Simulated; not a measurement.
# Hf2Ru2, PBE: a self-consistent calculation at fixed positions

Program: an electronic-structure code (development build), plane waves with its own PAW datasets. The cell is a crystal's, with a point defect. It was generated, and needn't be a real material.

## Input

Lengths are in Å, energies in eV and positions fractional. Keys for the starting density, mixing and convergence are left out.

```yaml
crystal:
  lattice:
    - [6.612998, -0.079921, 0.046649]
    - [-0.03996, 3.225114, -0.044653]
    - [0.023324, -0.044653, 3.158607]
  atoms:
    - { symbol: Hf, position: [0.260432, 0.494643, 0.502596] }
    - { symbol: Ru, position: [0.752329, 0.519924, 0.498659] }
    - { symbol: Hf, position: [0.995858, 0.98599, 0.007213] }
    - { symbol: Ru, position: [0.482949, 0.982473, 0.995942] }
kpoints:
  mp_grid: { grid: [3, 6, 6], shift: [0.0, 0.0, 0.5] }
magnetization:
  spin_polarized: true
scf:
  occupations: { method: fermi_dirac, width: 0.0195 }
hamiltonian:
  pseudopotentials: { kind: paw }
  xc: pbe
basis:
  ecutwfc: 420
```

## Result

- Free energy: -43200.1442 eV per cell, -10800.0360 eV per atom (its zero depends on the PAW datasets)
- Energy extrapolated to zero smearing: -43200.1406 eV per cell
- Valence electrons: 84
- k-points at the start of the run: 54
- Spin: collinear, with every site's spin moment under 0.01 μB

Electrons near each atom are the smooth valence density's integral over a sphere (radii in Å: Hf 1.40, Ru 1.40). The spheres may overlap, only waves up to 11 Å⁻¹ are summed, and the values aren't ionic charges.

| Atom | Electrons |
|---|---|
| Hf 1 | 24.46 |
| Ru 2 | 15.10 |
| Hf 3 | 24.37 |
| Ru 4 | 15.18 |

Long-wave Fourier components of the smooth valence density, as its integral over the cell times exp(-iG·r), in electrons:

| h k l | d, Å | Re | Im |
|---|---|---|---|
| 1 0 0 | 6.611 | 8.09 | -10.2 |
| 2 0 0 | 3.305 | -0.14 | 6.06 |
| 0 1 0 | 3.224 | -0.05 | 3.44 |
| 0 0 1 | 3.158 | -0.02 | -0.35 |
| 1 -1 0 | 2.925 | 10.4 | 6.62 |
| 1 1 0 | 2.870 | 6.97 | 7.63 |
| 1 0 1 | 2.865 | 9.02 | 6.00 |
| 1 0 -1 | 2.834 | 8.18 | 8.01 |
| 2 -1 0 | 2.336 | 42.9 | -1.40 |
| 2 0 1 | 2.299 | 42.0 | -0.43 |
| 0 1 -1 | 2.288 | 41.9 | 2.21 |
| 2 1 0 | 2.280 | 41.2 | 1.75 |
| 2 0 -1 | 2.268 | 41.4 | 0.80 |
| 0 1 1 | 2.225 | 40.6 | 0.94 |

This state isn't known to be the ground state.
